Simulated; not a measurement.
# F5SFeMg, PBE: a self-consistent calculation at fixed positions

Program: an electronic-structure code (development build), plane waves with its own PAW datasets. The cell is a crystal's, with a point defect. It was generated, and needn't be a real material.

## Input

Lengths are in Å, energies in eV and positions fractional. Keys for the starting density, mixing and convergence are left out.

```yaml
crystal:
  lattice:
    - [5.194314, 0.072364, -0.032647]
    - [-2.534488, 4.505295, -0.132145]
    - [-2.605306, 1.325151, 4.640164]
  atoms:
    - { symbol: F, position: [0.420827, 0.991359, 0.254935] }
    - { symbol: F, position: [0.009574, 0.18759, 0.236325] }
    - { symbol: F, position: [0.808312, 0.583557, 0.240316] }
    - { symbol: F, position: [0.590652, 0.028293, 0.751816] }
    - { symbol: S, position: [0.985765, 0.807683, 0.757025] }
    - { symbol: F, position: [0.184623, 0.421316, 0.744792] }
    - { symbol: Fe, position: [0.500077, 0.494431, 0.500386] }
    - { symbol: Mg, position: [0.001168, 0.988219, 0.998607] }
kpoints:
  mp_grid: { grid: [4, 4, 4], shift: [0.0, 0.0, 0.0] }
magnetization:
  spin_polarized: false
scf:
  occupations: { method: fermi_dirac }
  lower_state_search: "off"
hamiltonian:
  pseudopotentials: { kind: paw }
  xc: pbe
basis:
  ecutwfc: 420
```

## Result

- Free energy: -11341.6814 eV per cell, -1417.7102 eV per atom (its zero depends on the PAW datasets)
- Energy extrapolated to zero smearing: -11341.5361 eV per cell
- Valence electrons: 67
- k-points at the start of the run: 36
- Spin: not polarised

Electrons near each atom are the smooth valence density's integral over a sphere (radii in Å: F 0.96, S 1.32, Fe 1.40, Mg 1.40). The spheres may overlap, only waves up to 11 Å⁻¹ are summed, and the values aren't ionic charges.

| Atom | Electrons |
|---|---|
| F 1 | 6.60 |
| F 2 | 6.61 |
| F 3 | 6.58 |
| F 4 | 6.60 |
| S 5 | 5.09 |
| F 6 | 6.57 |
| Fe 7 | 14.68 |
| Mg 8 | 10.50 |

Long-wave Fourier components of the smooth valence density, as its integral over the cell times exp(-iG·r), in electrons:

| h k l | d, Å | Re | Im |
|---|---|---|---|
| 0 0 1 | 4.666 | -4.30 | -2.17 |
| 0 1 0 | 4.397 | 0.30 | -2.57 |
| 1 0 0 | 4.282 | -0.92 | 0.58 |
| 1 -1 -1 | 4.217 | 4.00 | 1.11 |
| 1 0 -1 | 3.897 | 16.9 | 2.62 |
| 1 -1 0 | 3.796 | 14.7 | 0.98 |
| 0 1 1 | 3.697 | 18.5 | -0.45 |
| 0 1 -1 | 2.861 | 18.6 | 2.14 |
| 1 -1 -2 | 2.722 | 21.6 | -2.75 |
| 1 0 1 | 2.721 | 21.7 | -2.24 |
| 1 1 0 | 2.643 | 3.35 | -1.51 |
| 2 -1 -1 | 2.596 | 5.94 | 0.52 |
| 1 -2 -1 | 2.582 | 6.35 | -3.31 |
| 1 0 -2 | 2.432 | -5.52 | 0.76 |

This state isn't known to be the ground state.
